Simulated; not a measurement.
# Si4Co4Dy2, PBE: a self-consistent calculation at fixed positions

Program: an electronic-structure code (development build), plane waves with its own PAW datasets. The cell matches entry 1541024 of the Crystallography Open Database, at 0.964 times its volume per atom.

## Input

Lengths are in Å, energies in eV and positions fractional. Keys for the starting density, mixing and convergence are left out.

```yaml
crystal:
  lattice:
    - [0.0, 3.88870833, 0.0]
    - [1.94435416, -1.94435416, 4.81642609]
    - [-3.88870833, 0.0, 9.63285218]
  atoms:
    - { symbol: Si, position: [0.19, 0.38, 0.19] }
    - { symbol: Si, position: [0.69, 0.38, 0.69] }
    - { symbol: Si, position: [0.31, 0.62, 0.31] }
    - { symbol: Si, position: [0.81, 0.62, 0.81] }
    - { symbol: Co, position: [0.125, 0.25, 0.625] }
    - { symbol: Co, position: [0.625, 0.25, 0.125] }
    - { symbol: Co, position: [0.375, 0.75, 0.875] }
    - { symbol: Co, position: [0.875, 0.75, 0.375] }
    - { symbol: Dy, position: [0.0, 0.0, 0.0] }
    - { symbol: Dy, position: [0.5, 0.0, 0.5] }
kpoints:
  mp_grid: { grid: [5, 5, 3], shift: [0.0, 0.0, 0.5] }
magnetization:
  spin_polarized: true
scf:
  occupations: { method: cold, width: 0.0231 }
hamiltonian:
  pseudopotentials: { kind: paw }
  xc: pbe
basis:
  ecutwfc: 420
```

## Result

- Free energy: -44266.1242 eV per cell, -4426.6124 eV per atom (its zero depends on the PAW datasets)
- Energy extrapolated to zero smearing: -44266.1245 eV per cell
- Valence electrons: 124
- k-points at the start of the run: 24
- Spin: collinear
- Total spin moment of the cell: about 9.7 μB

Electrons near each atom are the smooth valence density's integral over a sphere (radii in Å: Si 1.40, Co 1.39, Dy 1.40). The spheres may overlap, only waves up to 11 Å⁻¹ are summed, and the values aren't ionic charges. The spin moments are the program's own, from other spheres that don't overlap.

| Atom | Electrons | Spin moment, μB |
|---|---|---|
| Si 1 | 3.87 | -0.01 |
| Si 2 | 3.87 | -0.01 |
| Si 3 | 3.87 | -0.01 |
| Si 4 | 3.87 | -0.01 |
| Co 5 | 17.07 | 0.07 |
| Co 6 | 17.07 | 0.07 |
| Co 7 | 17.07 | 0.07 |
| Co 8 | 17.07 | 0.07 |
| Dy 9 | 17.91 | 4.76 |
| Dy 10 | 17.91 | 4.76 |

Long-wave Fourier components of the smooth valence density, as its integral over the cell times exp(-iG·r), in electrons:

| h k l | d, Å | Re | Im |
|---|---|---|---|
| 0 1 2 | 4.816 | -27.0 | 0.00 |
| 1 0 1 | 3.606 | 23.4 | 0.00 |
| 1 -1 -1 | 3.606 | 23.4 | 0.00 |
| 0 0 2 | 3.606 | 23.4 | 0.00 |
| 0 1 0 | 3.606 | 23.4 | 0.00 |
| 1 0 -1 | 2.750 | -21.4 | 0.00 |
| 1 -1 1 | 2.750 | -21.4 | 0.00 |
| 1 1 3 | 2.476 | 22.8 | 0.00 |
| 1 -2 -3 | 2.476 | 22.8 | 0.00 |
| 0 1 4 | 2.476 | 22.8 | 0.00 |
| 0 2 2 | 2.476 | 22.8 | 0.00 |
| 0 2 4 | 2.408 | 63.0 | 0.00 |
| 1 0 3 | 2.388 | 64.7 | 0.00 |
| 1 -1 -3 | 2.388 | 64.7 | 0.00 |

This state isn't known to be the ground state. An open f shell has many self-consistent states, and a run often ends in a higher one.
